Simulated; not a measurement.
# PdCoO2, r2SCAN: a self-consistent calculation at fixed positions

Program: an electronic-structure code (development build), plane waves with its own PAW datasets. The cell is strained, with displaced atoms. It was generated, and needn't be a real material.

## Input

Lengths are in Å, energies in eV and positions fractional. Keys for the starting density, mixing and convergence are left out.

```yaml
crystal:
  lattice:
    - [1.436111, 2.529836, -0.013269]
    - [-1.457763, 2.542337, -0.013662]
    - [0.00804, -1.723297, 5.971456]
  atoms:
    - { symbol: Pd, position: [0.916163, 0.054573, 0.954633] }
    - { symbol: Co, position: [0.494064, 0.576684, 0.486447] }
    - { symbol: O, position: [0.141586, 0.188583, 0.328542] }
    - { symbol: O, position: [0.993903, 0.871063, 0.631998] }
kpoints:
  mp_grid: { grid: [7, 7, 3], shift: [0.0, 0.0, 0.5] }
magnetization:
  spin_polarized: true
scf:
  occupations: { method: cold, width: 0.138 }
hamiltonian:
  pseudopotentials: { kind: paw }
  xc: r2scan
basis:
  ecutwfc: 500
```

## Result

- Free energy: -13251.8897 eV per cell, -3312.9724 eV per atom (its zero depends on the PAW datasets)
- Energy extrapolated to zero smearing: -13251.8889 eV per cell
- Valence electrons: 47
- k-points at the start of the run: 74
- Spin: collinear
- Total spin moment of the cell: about 0.2 μB

Electrons near each atom are the smooth valence density's integral over a sphere (radii in Å: Pd 1.40, Co 1.39, O 0.95). The spheres may overlap, only waves up to 11 Å⁻¹ are summed, and the values aren't ionic charges. The spin moments are the program's own, from other spheres that don't overlap.

| Atom | Electrons | Spin moment, μB |
|---|---|---|
| Pd 1 | 17.22 | 0.16 |
| Co 2 | 18.24 | 0.04 |
| O 3 | 5.70 | -0.01 |
| O 4 | 5.89 | 0.01 |

Long-wave Fourier components of the smooth valence density, as its integral over the cell times exp(-iG·r), in electrons:

| h k l | d, Å | Re | Im |
|---|---|---|---|
| 0 0 1 | 5.962 | -6.51 | 2.33 |
| 0 0 2 | 2.981 | 19.2 | 7.70 |
| 1 1 -1 | 2.515 | 4.32 | 0.81 |
| 0 1 0 | 2.496 | 3.35 | 1.16 |
| 1 0 0 | 2.478 | 3.42 | 1.61 |
| 1 1 0 | 2.433 | 20.0 | -3.50 |
| 0 1 -1 | 2.432 | 19.7 | -12.4 |
| 1 0 -1 | 2.415 | 19.2 | 2.29 |
| 1 1 -2 | 2.216 | 12.1 | -4.18 |
| 0 1 1 | 2.192 | 11.2 | -4.05 |
| 1 0 1 | 2.180 | 10.3 | 9.11 |
| 0 1 -2 | 2.067 | -8.59 | 2.37 |
| 1 1 1 | 2.058 | -7.08 | 9.53 |
| 1 0 -2 | 2.057 | -5.36 | 3.76 |

This state isn't known to be the ground state.
